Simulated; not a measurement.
# SbMn, r2SCAN: a self-consistent calculation at fixed positions

Program: an electronic-structure code (development build), plane waves with its own PAW datasets. The system is an isolated atom, molecule or cluster in a periodic box.

## Input

Lengths are in Å, energies in eV and positions fractional. Keys for the starting density, mixing and convergence are left out.

```yaml
crystal:
  lattice:
    - [8.650892, 0.0, 0.0]
    - [0.0, 13.542947, 0.0]
    - [0.0, 0.0, 10.803056]
  atoms:
    - { symbol: Sb, position: [0.682399, 0.694903, 0.389551] }
    - { symbol: Mn, position: [0.72653, 0.481989, 0.306915] }
kpoints:
  mp_grid: { grid: [1, 1, 1], shift: [0.0, 0.0, 0.0] }
magnetization:
  spin_polarized: false
scf:
  occupations: { method: cold, width: 0.0558 }
  lower_state_search: "off"
hamiltonian:
  pseudopotentials: { kind: paw }
  xc: r2scan
basis:
  ecutwfc: 500
```

## Result

- Free energy: -10392.9322 eV per cell, -5196.4661 eV per atom (its zero depends on the PAW datasets)
- Energy extrapolated to zero smearing: -10392.9345 eV per cell
- Valence electrons: 30
- k-points at the start of the run: 1
- Spin: not polarised

Electrons near each atom are the smooth valence density's integral over a sphere (radii in Å: Sb 1.40, Mn 1.40). The spheres may overlap, only waves up to 11 Å⁻¹ are summed, and the values aren't ionic charges.

| Atom | Electrons |
|---|---|
| Sb 1 | 12.81 |
| Mn 2 | 13.70 |

Long-wave Fourier components of the smooth valence density, as its integral over the cell times exp(-iG·r), in electrons:

| h k l | d, Å | Re | Im |
|---|---|---|---|
| 0 1 0 | 13.543 | -19.5 | 12.2 |
| 0 0 1 | 10.803 | -16.1 | -22.6 |
| 1 0 0 | 8.651 | -7.79 | 26.5 |
| 0 1 1 | 8.445 | 15.6 | 6.65 |
| 0 1 -1 | 8.445 | 1.59 | -25.6 |
| 1 1 0 | 7.290 | -6.17 | -22.7 |
| 1 -1 0 | 7.290 | 14.0 | -12.7 |
| 0 2 0 | 6.771 | 3.27 | -5.72 |
| 1 0 1 | 6.753 | 25.0 | -8.55 |
| 1 0 -1 | 6.753 | -15.5 | -19.5 |
| 1 1 1 | 6.043 | -11.9 | 14.0 |
| 1 1 -1 | 6.043 | 23.9 | 8.73 |
| 1 -1 1 | 6.043 | -21.7 | -4.71 |
| 1 -1 -1 | 6.043 | 1.81 | 12.8 |

A later search on this cell and these settings reached a state 3.6 meV per atom lower, so the state above isn't the ground state.
